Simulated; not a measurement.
# BeIr2, BLYP: a self-consistent calculation at fixed positions

Program: an electronic-structure code (development build), plane waves with its own PAW datasets. The cell is a known structure type with other elements put in, at an estimated volume. It was generated, and needn't be a real material.

## Input

Lengths are in Å, energies in eV and positions fractional. Keys for the starting density, mixing and convergence are left out.

```yaml
crystal:
  lattice:
    - [0.0, 2.522521, 2.522521]
    - [2.522521, 0.0, 2.522521]
    - [2.522521, 2.522521, 0.0]
  atoms:
    - { symbol: Be, position: [0.0, 0.0, 0.0] }
    - { symbol: Ir, position: [0.25, 0.25, 0.25] }
    - { symbol: Ir, position: [0.75, 0.75, 0.75] }
kpoints:
  mp_grid: { grid: [6, 6, 6], shift: [0.0, 0.0, 0.0] }
magnetization:
  spin_polarized: false
scf:
  occupations: { method: methfessel_paxton, width: 0.0125 }
  lower_state_search: "off"
hamiltonian:
  pseudopotentials: { kind: paw }
  xc: blyp
basis:
  ecutwfc: 420
```

## Result

- Free energy: -24012.5129 eV per cell, -8004.1710 eV per atom (its zero depends on the PAW datasets)
- Energy extrapolated to zero smearing: -24012.5128 eV per cell
- Valence electrons: 36
- k-points at the start of the run: 16
- Spin: not polarised

Electrons near each atom are the smooth valence density's integral over a sphere (radii in Å: Be 1.31, Ir 1.40). The spheres may overlap, only waves up to 11 Å⁻¹ are summed, and the values aren't ionic charges.

| Atom | Electrons |
|---|---|
| Be 1 | 4.28 |
| Ir 2 | 16.84 |
| Ir 3 | 16.84 |

Long-wave Fourier components of the smooth valence density, as its integral over the cell times exp(-iG·r), in electrons:

| h k l | d, Å | Re | Im |
|---|---|---|---|
| 0 0 1 | 2.913 | 0.68 | 0.00 |
| 0 1 0 | 2.913 | 0.68 | 0.00 |
| 1 0 0 | 2.913 | 0.68 | 0.00 |
| 1 1 1 | 2.913 | 0.68 | 0.00 |
| 0 1 1 | 2.522 | -16.0 | 0.00 |
| 1 0 1 | 2.522 | -16.0 | 0.00 |
| 1 1 0 | 2.522 | -16.0 | 0.00 |
| 0 1 -1 | 1.784 | 9.05 | 0.00 |
| 1 0 -1 | 1.784 | 9.05 | 0.00 |
| 1 1 2 | 1.784 | 9.05 | 0.00 |
| 1 2 1 | 1.784 | 9.05 | 0.00 |
| 1 -1 0 | 1.784 | 9.05 | 0.00 |
| 2 1 1 | 1.784 | 9.05 | 0.00 |
| 0 1 2 | 1.521 | -0.13 | 0.00 |

This state isn't known to be the ground state.
